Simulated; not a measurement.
# LaB2, r2SCAN: a self-consistent calculation at fixed positions

Program: an electronic-structure code (development build), plane waves with its own PAW datasets. The cell is a known structure type with other elements put in, then strained and with its atoms displaced. It was generated, and needn't be a real material.

## Input

Lengths are in Å, energies in eV and positions fractional. Keys for the starting density, mixing and convergence are left out.

```yaml
crystal:
  lattice:
    - [1.682344, 3.033974, -0.001144]
    - [-1.678234, 3.031602, 0.026658]
    - [-0.032366, 0.017148, 4.148715]
  atoms:
    - { symbol: La, position: [0.002979, 0.046624, 0.99569] }
    - { symbol: B, position: [0.208456, 0.408033, 0.526485] }
    - { symbol: B, position: [0.656344, 0.667474, 0.51873] }
kpoints:
  mp_grid: { grid: [6, 6, 4], shift: [0.0, 0.0, 0.5] }
magnetization:
  spin_polarized: false
scf:
  occupations: { method: gaussian, width: 0.2012 }
  lower_state_search: "off"
hamiltonian:
  pseudopotentials: { kind: paw }
  xc: r2scan
basis:
  ecutwfc: 500
```

## Result

- Free energy: -6577.8793 eV per cell, -2192.6264 eV per atom (its zero depends on the PAW datasets)
- Energy extrapolated to zero smearing: -6577.8662 eV per cell
- Valence electrons: 17
- k-points at the start of the run: 72
- Spin: not polarised

Electrons near each atom are the smooth valence density's integral over a sphere (radii in Å: La 1.40, B 1.15). The spheres may overlap, only waves up to 11 Å⁻¹ are summed, and the values aren't ionic charges.

| Atom | Electrons |
|---|---|
| La 1 | 8.45 |
| B 2 | 2.93 |
| B 3 | 2.93 |

Long-wave Fourier components of the smooth valence density, as its integral over the cell times exp(-iG·r), in electrons:

| h k l | d, Å | Re | Im |
|---|---|---|---|
| 0 0 1 | 4.148 | 2.19 | 0.79 |
| 1 1 0 | 3.033 | 2.13 | -1.60 |
| 1 0 0 | 2.941 | 3.53 | -0.24 |
| 0 1 0 | 2.938 | 1.84 | -0.67 |
| 1 1 1 | 2.458 | 3.70 | -0.69 |
| 1 1 -1 | 2.438 | 3.58 | -0.43 |
| 0 1 1 | 2.418 | 3.67 | -1.17 |
| 1 0 -1 | 2.411 | 2.68 | 0.02 |
| 1 0 1 | 2.388 | 2.74 | 0.09 |
| 0 1 -1 | 2.377 | 3.47 | -0.85 |
| 0 0 2 | 2.074 | 2.49 | -0.20 |
| 2 1 0 | 1.734 | 0.72 | -0.09 |
| 1 2 0 | 1.731 | 0.96 | -0.35 |
| 1 1 2 | 1.719 | 0.39 | -0.17 |

This state isn't known to be the ground state.
